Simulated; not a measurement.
# S4GeNCu2, r2SCAN: a self-consistent calculation at fixed positions

Program: an electronic-structure code (development build), plane waves with its own PAW datasets. The cell is disordered. It was generated, and needn't be a real material.

## Input

Lengths are in Å, energies in eV and positions fractional. Keys for the starting density, mixing and convergence are left out.

```yaml
crystal:
  lattice:
    - [4.417725, 0.671471, -1.167014]
    - [0.228498, 5.794789, 0.071696]
    - [-0.292931, -0.534177, 6.008083]
  atoms:
    - { symbol: S, position: [0.606466, 0.765604, 0.973686] }
    - { symbol: S, position: [0.307088, 0.416402, 0.1969] }
    - { symbol: S, position: [0.078163, 0.620884, 0.82359] }
    - { symbol: S, position: [0.296717, 0.797552, 0.535667] }
    - { symbol: Ge, position: [0.597342, 0.222383, 0.889605] }
    - { symbol: "N", position: [0.087332, 0.079125, 0.193607] }
    - { symbol: Cu, position: [0.689363, 0.020185, 0.394242] }
    - { symbol: Cu, position: [0.862509, 0.498499, 0.378245] }
kpoints:
  mp_grid: { grid: [4, 3, 3], shift: [0.5, 0.0, 0.5] }
magnetization:
  spin_polarized: false
scf:
  occupations: { method: methfessel_paxton, width: 0.022 }
  lower_state_search: "off"
hamiltonian:
  pseudopotentials: { kind: paw }
  xc: r2scan
basis:
  ecutwfc: 500
```

## Result

- Free energy: -21564.7378 eV per cell, -2695.5922 eV per atom (its zero depends on the PAW datasets)
- Energy extrapolated to zero smearing: -21564.7377 eV per cell
- Valence electrons: 81
- k-points at the start of the run: 18
- Spin: not polarised

Electrons near each atom are the smooth valence density's integral over a sphere (radii in Å: S 1.32, Ge 1.40, N 1.02, Cu 1.40). The spheres may overlap, only waves up to 11 Å⁻¹ are summed, and the values aren't ionic charges.

| Atom | Electrons |
|---|---|
| S 1 | 5.06 |
| S 2 | 5.15 |
| S 3 | 5.06 |
| S 4 | 5.03 |
| Ge 5 | 12.38 |
| N 6 | 4.30 |
| Cu 7 | 18.00 |
| Cu 8 | 18.11 |

Long-wave Fourier components of the smooth valence density, as its integral over the cell times exp(-iG·r), in electrons:

| h k l | d, Å | Re | Im |
|---|---|---|---|
| 0 0 1 | 5.739 | -11.6 | -17.6 |
| 0 1 0 | 5.704 | 0.34 | -6.45 |
| 1 0 0 | 4.330 | -3.27 | 25.1 |
| 1 0 -1 | 4.105 | -19.9 | -3.63 |
| 0 1 -1 | 4.094 | 0.51 | -6.74 |
| 0 1 1 | 3.998 | -2.83 | -6.36 |
| 1 1 0 | 3.759 | -8.79 | 11.7 |
| 1 1 -1 | 3.643 | 15.9 | -5.40 |
| 1 -1 0 | 3.205 | -22.4 | -2.06 |
| 1 -1 -1 | 3.088 | 5.72 | -4.03 |
| 1 0 1 | 3.042 | 1.89 | -20.9 |
| 0 0 2 | 2.869 | 4.39 | 35.3 |
| 0 2 0 | 2.852 | 18.1 | -7.61 |
| 1 0 -2 | 2.816 | 24.5 | 10.6 |

This state isn't known to be the ground state.
